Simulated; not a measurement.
# Se4Y4, PBE: a self-consistent calculation at fixed positions

Program: an electronic-structure code (development build), plane waves with its own PAW datasets. The cell is strained, with displaced atoms. It was generated, and needn't be a real material.

## Input

Lengths are in Å, energies in eV and positions fractional. Keys for the starting density, mixing and convergence are left out.

```yaml
crystal:
  lattice:
    - [-2.954448, 2.922561, 5.637948]
    - [2.877603, -3.053085, 5.664788]
    - [2.827842, 2.899639, -0.051842]
  atoms:
    - { symbol: Se, position: [0.291996, 0.247598, 0.008656] }
    - { symbol: Se, position: [0.318798, 0.727772, 0.458672] }
    - { symbol: Se, position: [0.746605, 0.223489, 0.437914] }
    - { symbol: Se, position: [0.723182, 0.734043, 0.958628] }
    - { symbol: "Y", position: [0.959038, 0.036613, 0.995385] }
    - { symbol: "Y", position: [0.041512, 0.542804, 0.564204] }
    - { symbol: "Y", position: [0.457573, 0.014152, 0.471763] }
    - { symbol: "Y", position: [0.515211, 0.511961, 0.062033] }
kpoints:
  mp_grid: { grid: [3, 3, 5], shift: [0.0, 0.0, 0.5] }
magnetization:
  spin_polarized: false
scf:
  occupations: { method: fermi_dirac }
  lower_state_search: "off"
hamiltonian:
  pseudopotentials: { kind: paw }
  xc: pbe
basis:
  ecutwfc: 420
```

## Result

- Free energy: -37280.5568 eV per cell, -4660.0696 eV per atom (its zero depends on the PAW datasets)
- Energy extrapolated to zero smearing: -37280.4623 eV per cell
- Valence electrons: 108
- k-points at the start of the run: 23
- Spin: not polarised

Electrons near each atom are the smooth valence density's integral over a sphere (radii in Å: Se 1.40, Y 1.40). The spheres may overlap, only waves up to 11 Å⁻¹ are summed, and the values aren't ionic charges.

| Atom | Electrons |
|---|---|
| Se 1 | 15.27 |
| Se 2 | 15.49 |
| Se 3 | 15.33 |
| Se 4 | 15.24 |
| Y 5 | 9.01 |
| Y 6 | 8.92 |
| Y 7 | 9.15 |
| Y 8 | 9.32 |

Long-wave Fourier components of the smooth valence density, as its integral over the cell times exp(-iG·r), in electrons:

| h k l | d, Å | Re | Im |
|---|---|---|---|
| 0 1 0 | 6.734 | -0.79 | 0.22 |
| 1 0 0 | 6.694 | -13.1 | 0.07 |
| 1 1 0 | 5.650 | 1.33 | -0.11 |
| 1 -1 0 | 4.174 | 1.30 | 6.89 |
| 0 0 1 | 4.048 | 1.10 | -6.58 |
| 0 1 -1 | 3.524 | 4.12 | -1.35 |
| 1 0 1 | 3.471 | -0.70 | 11.5 |
| 1 0 -1 | 3.457 | 2.06 | -2.45 |
| 1 2 0 | 3.441 | 11.1 | -3.58 |
| 2 1 0 | 3.425 | 1.70 | 12.6 |
| 0 1 1 | 3.417 | -7.25 | -4.36 |
| 0 2 0 | 3.367 | -23.4 | -17.6 |
| 2 0 0 | 3.347 | -19.2 | 12.3 |
| 1 1 -1 | 3.331 | -21.1 | 11.3 |

This state isn't known to be the ground state.
